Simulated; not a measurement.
# BaCHSn, PBE: a self-consistent calculation at fixed positions

Program: an electronic-structure code (development build), plane waves with its own PAW datasets. The cell is a known structure type with other elements put in, at an estimated volume. It was generated, and needn't be a real material.

## Input

Lengths are in Å, energies in eV and positions fractional. Keys for the starting density, mixing and convergence are left out.

```yaml
crystal:
  lattice:
    - [4.317614, 0.0, 0.0]
    - [-2.158807, 3.739164, 0.0]
    - [0.0, 0.0, 5.017486]
  atoms:
    - { symbol: Ba, position: [0.0, 0.0, 0.0] }
    - { symbol: C, position: [0.6667, 0.3333, 0.5509] }
    - { symbol: H, position: [0.6667, 0.3333, 0.8737] }
    - { symbol: Sn, position: [0.3333, 0.6667, 0.4424] }
kpoints:
  mp_grid: { grid: [5, 5, 4], shift: [0.0, 0.0, 0.0] }
magnetization:
  spin_polarized: false
scf:
  occupations: { method: fermi_dirac }
  lower_state_search: "off"
hamiltonian:
  pseudopotentials: { kind: paw }
  xc: pbe
basis:
  ecutwfc: 420
```

## Result

- Free energy: -12238.3476 eV per cell, -3059.5869 eV per atom (its zero depends on the PAW datasets)
- Energy extrapolated to zero smearing: -12238.3213 eV per cell
- Valence electrons: 29
- k-points at the start of the run: 33
- Spin: not polarised

Electrons near each atom are the smooth valence density's integral over a sphere (radii in Å: Ba 1.40, C 1.06, H 0.66, Sn 1.40). The spheres may overlap, only waves up to 11 Å⁻¹ are summed, and the values aren't ionic charges.

| Atom | Electrons |
|---|---|
| Ba 1 | 7.42 |
| C 2 | 3.29 |
| H 3 | 0.61 |
| Sn 4 | 12.23 |

Long-wave Fourier components of the smooth valence density, as its integral over the cell times exp(-iG·r), in electrons:

| h k l | d, Å | Re | Im |
|---|---|---|---|
| 0 0 1 | 5.018 | -6.52 | -2.33 |
| 0 1 0 | 3.739 | -1.86 | 5.24 |
| 1 0 0 | 3.739 | -1.86 | -5.24 |
| 1 -1 0 | 3.739 | -1.87 | 5.24 |
| 0 1 1 | 2.998 | 11.6 | -4.19 |
| 0 1 -1 | 2.998 | 4.49 | -5.97 |
| 1 0 1 | 2.998 | 4.49 | 5.97 |
| 1 0 -1 | 2.998 | 11.6 | 4.19 |
| 1 -1 1 | 2.998 | 11.6 | -4.18 |
| 1 -1 -1 | 2.998 | 4.49 | -5.97 |
| 0 0 2 | 2.509 | 8.79 | 3.99 |
| 1 1 0 | 2.159 | 8.91 | 0.00 |
| 1 -2 0 | 2.159 | 8.91 | 0.00 |
| 2 -1 0 | 2.159 | 8.91 | 0.00 |

This state isn't known to be the ground state.
